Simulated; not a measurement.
# Lu4Pb2Zn10, BLYP: a self-consistent calculation at fixed positions

Program: an electronic-structure code (development build), plane waves with its own PAW datasets. The cell is a known structure type with other elements put in, at an estimated volume. It was generated, and needn't be a real material.

## Input

Lengths are in Å, energies in eV and positions fractional. Keys for the starting density, mixing and convergence are left out.

```yaml
crystal:
  lattice:
    - [4.45058, 0.0, 0.0]
    - [2.22529, -8.225659, 0.0]
    - [0.0, 0.0, -8.961836]
  atoms:
    - { symbol: Lu, position: [0.7941, 0.4118, 0.75] }
    - { symbol: Lu, position: [0.2059, 0.5882, 0.25] }
    - { symbol: Lu, position: [0.0, 0.0, 0.0] }
    - { symbol: Lu, position: [0.0, 0.0, 0.5] }
    - { symbol: Pb, position: [0.44414, 0.11172, 0.75] }
    - { symbol: Pb, position: [0.55586, 0.88828, 0.25] }
    - { symbol: Zn, position: [0.18537, 0.62926, 0.89151] }
    - { symbol: Zn, position: [0.81463, 0.37074, 0.39151] }
    - { symbol: Zn, position: [0.81463, 0.37074, 0.10849] }
    - { symbol: Zn, position: [0.18537, 0.62926, 0.60849] }
    - { symbol: Zn, position: [0.34295, 0.3141, 0.98612] }
    - { symbol: Zn, position: [0.65705, 0.6859, 0.48612] }
    - { symbol: Zn, position: [0.65705, 0.6859, 0.01388] }
    - { symbol: Zn, position: [0.34295, 0.3141, 0.51388] }
    - { symbol: Zn, position: [0.60411, 0.79178, 0.75] }
    - { symbol: Zn, position: [0.39589, 0.20822, 0.25] }
kpoints:
  mp_grid: { grid: [4, 3, 2], shift: [0.5, 0.5, 0.0] }
magnetization:
  spin_polarized: false
scf:
  occupations: { method: fermi_dirac }
  lower_state_search: "off"
hamiltonian:
  pseudopotentials: { kind: paw }
  xc: blyp
basis:
  ecutwfc: 420
```

## Result

- Free energy: -116181.0999 eV per cell, -7261.3187 eV per atom (its zero depends on the PAW datasets)
- Energy extrapolated to zero smearing: -116180.9820 eV per cell
- Valence electrons: 248
- k-points at the start of the run: 12
- Spin: not polarised

Electrons near each atom are the smooth valence density's integral over a sphere (radii in Å: Lu 1.40, Pb 1.40, Zn 1.40). The spheres may overlap, only waves up to 11 Å⁻¹ are summed, and the values aren't ionic charges.

| Atom | Electrons |
|---|---|
| Lu 1 | 22.84 |
| Lu 2 | 22.84 |
| Lu 3 | 22.70 |
| Lu 4 | 22.70 |
| Pb 5 | 12.31 |
| Pb 6 | 12.31 |
| Zn 7 | 11.41 |
| Zn 8 | 11.41 |
| Zn 9 | 11.41 |
| Zn 10 | 11.41 |
| Zn 11 | 11.45 |
| Zn 12 | 11.45 |
| Zn 13 | 11.45 |
| Zn 14 | 11.45 |
| Zn 15 | 11.32 |
| Zn 16 | 11.32 |

Long-wave Fourier components of the smooth valence density, as its integral over the cell times exp(-iG·r), in electrons:

| h k l | d, Å | Re | Im |
|---|---|---|---|
| 0 1 0 | 8.226 | -16.8 | 0.00 |
| 0 1 1 | 6.060 | 1.38 | 0.00 |
| 0 1 -1 | 6.060 | -1.38 | 0.00 |
| 0 0 2 | 4.481 | 7.09 | 0.00 |
| 1 0 0 | 4.296 | 10.7 | 0.00 |
| 1 1 0 | 4.296 | 10.7 | 0.00 |
| 0 2 0 | 4.113 | 14.7 | 0.00 |
| 0 1 2 | 3.935 | 32.5 | 0.00 |
| 0 1 -2 | 3.935 | 32.5 | 0.00 |
| 1 0 1 | 3.874 | -17.6 | 0.00 |
| 1 0 -1 | 3.874 | 17.6 | 0.00 |
| 1 1 1 | 3.874 | 17.6 | 0.00 |
| 1 1 -1 | 3.874 | -17.6 | 0.00 |
| 0 2 1 | 3.738 | -4.19 | 0.00 |

This state isn't known to be the ground state.
